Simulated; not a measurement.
# LuZn, a composed functional: a self-consistent calculation at fixed positions

Program: an electronic-structure code (development build), plane waves with its own PAW datasets. The cell matches entry 1523860 of the Crystallography Open Database, at 1.006 times its volume per atom.

## Input

Lengths are in Å, energies in eV and positions fractional. Keys for the starting density, mixing and convergence are left out.

```yaml
crystal:
  lattice:
    - [3.498251, 0.0, 0.0]
    - [0.0, 3.498251, 0.0]
    - [0.0, 0.0, 3.498251]
  atoms:
    - { symbol: Lu, position: [0.0, 0.0, 0.0] }
    - { symbol: Zn, position: [0.5, 0.5, 0.5] }
kpoints:
  mp_grid: { grid: [5, 5, 5], shift: [0.0, 0.0, 0.0] }
magnetization:
  spin_polarized: false
scf:
  occupations: { method: fermi_dirac }
  lower_state_search: "off"
hamiltonian:
  pseudopotentials: { kind: paw }
  xc: { exchange: { rpbe: 0.83, pbe: 0.17 }, correlation: pbe }
basis:
  ecutwfc: 420
```

## Result

- Free energy: -18066.8226 eV per cell, -9033.4113 eV per atom (its zero depends on the PAW datasets)
- Energy extrapolated to zero smearing: -18066.7919 eV per cell
- Valence electrons: 37
- k-points at the start of the run: 10
- Spin: not polarised

Electrons near each atom are the smooth valence density's integral over a sphere (radii in Å: Lu 1.40, Zn 1.40). The spheres may overlap, only waves up to 11 Å⁻¹ are summed, and the values aren't ionic charges.

| Atom | Electrons |
|---|---|
| Lu 1 | 22.78 |
| Zn 2 | 11.24 |

Long-wave Fourier components of the smooth valence density, as its integral over the cell times exp(-iG·r), in electrons:

| h k l | d, Å | Re | Im |
|---|---|---|---|
| 0 0 1 | 3.498 | 9.44 | 0.00 |
| 0 1 0 | 3.498 | 9.44 | 0.00 |
| 1 0 0 | 3.498 | 9.44 | 0.00 |
| 0 1 1 | 2.474 | 22.5 | 0.00 |
| 0 1 -1 | 2.474 | 22.5 | 0.00 |
| 1 0 1 | 2.474 | 22.5 | 0.00 |
| 1 0 -1 | 2.474 | 22.5 | 0.00 |
| 1 1 0 | 2.474 | 22.5 | 0.00 |
| 1 -1 0 | 2.474 | 22.5 | 0.00 |
| 1 1 1 | 2.020 | 6.40 | 0.00 |
| 1 1 -1 | 2.020 | 6.40 | 0.00 |
| 1 -1 1 | 2.020 | 6.40 | 0.00 |
| 1 -1 -1 | 2.020 | 6.40 | 0.00 |
| 0 0 2 | 1.749 | 16.5 | 0.00 |

This state isn't known to be the ground state.
